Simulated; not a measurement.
# Li4Cr2Cl8, PBEsol: a self-consistent calculation at fixed positions

Program: an electronic-structure code (development build), plane waves with its own PAW datasets. The cell is disordered. It was generated, and needn't be a real material.

## Input

Lengths are in Å, energies in eV and positions fractional. Keys for the starting density, mixing and convergence are left out.

```yaml
crystal:
  lattice:
    - [7.063638, -0.133904, -0.898955]
    - [0.906319, 5.898158, -0.790273]
    - [-0.719345, 0.567487, 7.553574]
  atoms:
    - { symbol: Li, position: [0.781362, 0.426413, 0.70709] }
    - { symbol: Li, position: [0.697002, 0.633131, 0.340063] }
    - { symbol: Li, position: [0.858571, 0.830614, 0.056703] }
    - { symbol: Li, position: [0.038144, 0.999089, 0.446305] }
    - { symbol: Cr, position: [0.376148, 0.780097, 0.748603] }
    - { symbol: Cr, position: [0.184128, 0.480774, 0.340481] }
    - { symbol: Cl, position: [0.207715, 0.471496, 0.932007] }
    - { symbol: Cl, position: [0.768757, 0.913517, 0.659951] }
    - { symbol: Cl, position: [0.626826, 0.112058, 0.332717] }
    - { symbol: Cl, position: [0.443034, 0.204524, 0.621561] }
    - { symbol: Cl, position: [0.066999, 0.08007, 0.87825] }
    - { symbol: Cl, position: [0.288514, 0.958815, 0.196472] }
    - { symbol: Cl, position: [0.519729, 0.159104, 0.977311] }
    - { symbol: Cl, position: [0.850338, 0.336532, 0.080642] }
kpoints:
  mp_grid: { grid: [3, 3, 3], shift: [0.0, 0.0, 0.5] }
magnetization:
  spin_polarized: false
scf:
  occupations: { method: fermi_dirac, width: 0.0236 }
  lower_state_search: "off"
hamiltonian:
  pseudopotentials: { kind: paw }
  xc: pbesol
basis:
  ecutwfc: 420
```

## Result

- Free energy: -15992.6852 eV per cell, -1142.3347 eV per atom (its zero depends on the PAW datasets)
- Energy extrapolated to zero smearing: -15992.6492 eV per cell
- Valence electrons: 96
- k-points at the start of the run: 14
- Spin: not polarised

Electrons near each atom are the smooth valence density's integral over a sphere (radii in Å: Li 1.40, Cr 1.40, Cl 1.28). The spheres may overlap, only waves up to 11 Å⁻¹ are summed, and the values aren't ionic charges.

| Atom | Electrons |
|---|---|
| Li 1 | 2.27 |
| Li 2 | 2.27 |
| Li 3 | 2.28 |
| Li 4 | 2.32 |
| Cr 5 | 12.51 |
| Cr 6 | 12.52 |
| Cl 7 | 6.08 |
| Cl 8 | 6.14 |
| Cl 9 | 6.13 |
| Cl 10 | 6.08 |
| Cl 11 | 6.13 |
| Cl 12 | 6.09 |
| Cl 13 | 6.10 |
| Cl 14 | 6.13 |

Long-wave Fourier components of the smooth valence density, as its integral over the cell times exp(-iG·r), in electrons:

| h k l | d, Å | Re | Im |
|---|---|---|---|
| 0 0 1 | 7.416 | 3.95 | 3.62 |
| 1 0 0 | 6.883 | -6.19 | -14.8 |
| 0 1 0 | 5.949 | 6.49 | -5.32 |
| 1 0 -1 | 5.684 | 4.35 | 8.38 |
| 1 1 0 | 4.836 | -3.60 | 7.64 |
| 0 1 -1 | 4.734 | 10.9 | -14.4 |
| 1 0 1 | 4.582 | 4.25 | -9.57 |
| 0 1 1 | 4.551 | -7.82 | 4.25 |
| 1 1 -1 | 4.438 | -5.03 | -17.6 |
| 1 -1 0 | 4.226 | -15.3 | 10.5 |
| 1 -1 -1 | 3.845 | -1.39 | -6.95 |
| 1 1 1 | 3.750 | 12.5 | -0.44 |
| 0 0 2 | 3.708 | -12.0 | 7.99 |
| 1 0 -2 | 3.600 | -5.91 | 2.27 |

This state isn't known to be the ground state.
